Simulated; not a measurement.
# Cl4PtK2, r2SCAN: a self-consistent calculation at fixed positions

Program: an electronic-structure code (development build), plane waves with its own PAW datasets. The cell is strained, with displaced atoms. It was generated, and needn't be a real material.

## Input

Lengths are in Å, energies in eV and positions fractional. Keys for the starting density, mixing and convergence are left out.

```yaml
crystal:
  lattice:
    - [7.051806, -0.008268, 0.00181]
    - [-0.008268, 7.061724, 0.000216]
    - [0.001069, 0.000128, 4.16885]
  atoms:
    - { symbol: Cl, position: [0.205067, 0.244192, 0.997188] }
    - { symbol: Cl, position: [0.769774, 0.210077, 0.989765] }
    - { symbol: Cl, position: [0.777001, 0.766355, 0.031185] }
    - { symbol: Cl, position: [0.230386, 0.755628, 0.061789] }
    - { symbol: Pt, position: [0.025325, 0.045084, 0.898603] }
    - { symbol: K, position: [0.998157, 0.482943, 0.525639] }
    - { symbol: K, position: [0.463648, 0.04236, 0.561792] }
kpoints:
  mp_grid: { grid: [3, 3, 4], shift: [0.0, 0.5, 0.5] }
magnetization:
  spin_polarized: false
scf:
  occupations: { method: fermi_dirac }
  lower_state_search: "off"
hamiltonian:
  pseudopotentials: { kind: paw }
  xc: r2scan
basis:
  ecutwfc: 500
```

## Result

- Free energy: -19963.6236 eV per cell, -2851.9462 eV per atom (its zero depends on the PAW datasets)
- Energy extrapolated to zero smearing: -19963.6234 eV per cell
- Valence electrons: 64
- k-points at the start of the run: 18
- Spin: not polarised

Electrons near each atom are the smooth valence density's integral over a sphere (radii in Å: Cl 1.28, Pt 1.40, K 1.40). The spheres may overlap, only waves up to 11 Å⁻¹ are summed, and the values aren't ionic charges.

| Atom | Electrons |
|---|---|
| Cl 1 | 6.85 |
| Cl 2 | 6.37 |
| Cl 3 | 6.18 |
| Cl 4 | 6.18 |
| Pt 5 | 17.45 |
| K 6 | 7.83 |
| K 7 | 7.83 |

Long-wave Fourier components of the smooth valence density, as its integral over the cell times exp(-iG·r), in electrons:

| h k l | d, Å | Re | Im |
|---|---|---|---|
| 0 1 0 | 7.062 | 18.0 | -7.01 |
| 1 0 0 | 7.052 | 20.6 | -4.02 |
| 1 -1 0 | 4.996 | 1.90 | 1.36 |
| 1 1 0 | 4.984 | -0.17 | -6.01 |
| 0 0 1 | 4.169 | 18.0 | 9.07 |
| 0 1 1 | 3.590 | 17.5 | 7.15 |
| 0 1 -1 | 3.590 | 6.11 | -9.03 |
| 1 0 1 | 3.590 | 12.9 | 5.63 |
| 1 0 -1 | 3.588 | 11.5 | -5.77 |
| 0 2 0 | 3.531 | 4.34 | -9.62 |
| 2 0 0 | 3.526 | 6.59 | -2.08 |
| 1 -1 1 | 3.201 | 18.6 | 9.11 |
| 1 -1 -1 | 3.200 | 19.4 | -0.13 |
| 1 1 1 | 3.198 | 21.7 | -0.22 |

This state isn't known to be the ground state.
